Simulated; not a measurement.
# YB2, a composed functional: a self-consistent calculation at fixed positions

Program: an electronic-structure code (development build), plane waves with its own PAW datasets. The cell matches entry 1510853 of the Crystallography Open Database, at 0.977 times its volume per atom.

## Input

Lengths are in Å, energies in eV and positions fractional. Keys for the starting density, mixing and convergence are left out.

```yaml
crystal:
  lattice:
    - [1.639506, 2.839707, 0.0]
    - [-1.639506, 2.839707, 0.0]
    - [0.0, 0.0, 3.817179]
  atoms:
    - { symbol: "Y", position: [0.0, 0.0, 0.0] }
    - { symbol: B, position: [0.3333, 0.3334, 0.5] }
    - { symbol: B, position: [0.6666, 0.6667, 0.5] }
kpoints:
  mp_grid: { grid: [6, 6, 5], shift: [0.0, 0.0, 0.0] }
magnetization:
  spin_polarized: false
scf:
  occupations: { method: fermi_dirac, width: 0.0265 }
  lower_state_search: "off"
hamiltonian:
  pseudopotentials: { kind: paw }
  xc: { exchange: { rpw86: 0.29, rpbe: 0.71 }, correlation: pbe }
basis:
  ecutwfc: 420
```

## Result

- Free energy: -4181.1308 eV per cell, -1393.7103 eV per atom (its zero depends on the PAW datasets)
- Energy extrapolated to zero smearing: -4181.1288 eV per cell
- Valence electrons: 17
- k-points at the start of the run: 39
- Spin: not polarised

Electrons near each atom are the smooth valence density's integral over a sphere (radii in Å: Y 1.40, B 1.15). The spheres may overlap, only waves up to 11 Å⁻¹ are summed, and the values aren't ionic charges.

| Atom | Electrons |
|---|---|
| Y 1 | 9.17 |
| B 2 | 3.00 |
| B 3 | 3.00 |

Long-wave Fourier components of the smooth valence density, as its integral over the cell times exp(-iG·r), in electrons:

| h k l | d, Å | Re | Im |
|---|---|---|---|
| 0 0 1 | 3.817 | 2.94 | 0.00 |
| 0 1 0 | 2.840 | 3.63 | 0.00 |
| 1 0 0 | 2.840 | 3.63 | 0.00 |
| 1 1 0 | 2.840 | 3.63 | 0.00 |
| 0 1 1 | 2.278 | 4.42 | 0.00 |
| 0 1 -1 | 2.278 | 4.42 | 0.00 |
| 1 0 1 | 2.278 | 4.42 | 0.00 |
| 1 0 -1 | 2.278 | 4.42 | 0.00 |
| 1 1 1 | 2.278 | 4.42 | 0.00 |
| 1 1 -1 | 2.278 | 4.42 | 0.00 |
| 0 0 2 | 1.909 | 3.23 | 0.00 |
| 1 -1 0 | 1.639 | 1.91 | 0.00 |
| 2 1 0 | 1.639 | 1.91 | 0.00 |
| 1 2 0 | 1.639 | 1.91 | 0.00 |

This state isn't known to be the ground state.
